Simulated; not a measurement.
# Ti2Sb2, PBE: a self-consistent calculation at fixed positions

Program: an electronic-structure code (development build), plane waves with its own PAW datasets. The cell is a known structure type with other elements put in, at an estimated volume. It was generated, and needn't be a real material.

## Input

Lengths are in Å, energies in eV and positions fractional. Keys for the starting density, mixing and convergence are left out.

```yaml
crystal:
  lattice:
    - [3.59379216, 0.0, 0.0]
    - [0.0, 3.59379216, 0.0]
    - [0.0, 0.0, 3.13417603]
  atoms:
    - { symbol: Ti, position: [0.5, 0.5, 0.0], spin: 1, spin_axis: [1.0, 0.0, 0.0] }
    - { symbol: Ti, position: [0.0, 0.0, 0.0], spin: 1, spin_axis: [1.0, 0.0, 0.0] }
    - { symbol: Sb, position: [0.0, 0.5, 0.5] }
    - { symbol: Sb, position: [0.5, 0.0, 0.5] }
kpoints:
  mp_grid: { grid: [5, 5, 6], shift: [0.0, 0.0, 0.0] }
magnetization:
  noncollinear: true
  spin_orbit: false
  spin_spiral: { q: [-0.208, -0.19, -0.053] }
scf:
  occupations: { method: fermi_dirac, width: 0.0155 }
hamiltonian:
  pseudopotentials: { kind: paw }
  xc: pbe
basis:
  ecutwfc: 420
```

## Result

- Free energy: -17949.9347 eV per cell, -4487.4837 eV per atom (its zero depends on the PAW datasets)
- Energy extrapolated to zero smearing: -17949.9335 eV per cell
- Valence electrons: 54
- k-points at the start of the run: 76
- Spin: spinor wavefunctions, with every site's spin moment under 0.01 μB

Electrons near each atom are the smooth valence density's integral over a sphere (radii in Å: Ti 1.40, Sb 1.40). The spheres may overlap, only waves up to 11 Å⁻¹ are summed, and the values aren't ionic charges.

| Atom | Electrons |
|---|---|
| Ti 1 | 13.37 |
| Ti 2 | 13.37 |
| Sb 3 | 14.99 |
| Sb 4 | 14.99 |

Long-wave Fourier components of the smooth valence density, as the integral over the cell of the density times exp(-iG·r), in electrons:

| h k l | d, Å | Re | Im |
|---|---|---|---|
| 0 0 1 | 3.134 | -2.72 | 0.00 |
| 1 1 0 | 2.541 | -2.24 | 0.00 |
| 1 -1 0 | 2.541 | -2.24 | 0.00 |
| 1 1 1 | 1.974 | 21.2 | 0.00 |
| 1 1 -1 | 1.974 | 21.2 | 0.00 |
| 1 -1 1 | 1.974 | 21.1 | 0.00 |
| 1 -1 -1 | 1.974 | 21.2 | 0.00 |
| 0 2 0 | 1.797 | 18.5 | 0.00 |
| 2 0 0 | 1.797 | 18.5 | 0.00 |
| 0 0 2 | 1.567 | 15.0 | 0.00 |
| 0 2 1 | 1.559 | -1.80 | 0.00 |
| 0 2 -1 | 1.559 | -1.80 | 0.00 |
| 2 0 1 | 1.559 | -1.80 | 0.00 |
| 2 0 -1 | 1.559 | -1.80 | 0.00 |

This state isn't known to be the ground state.
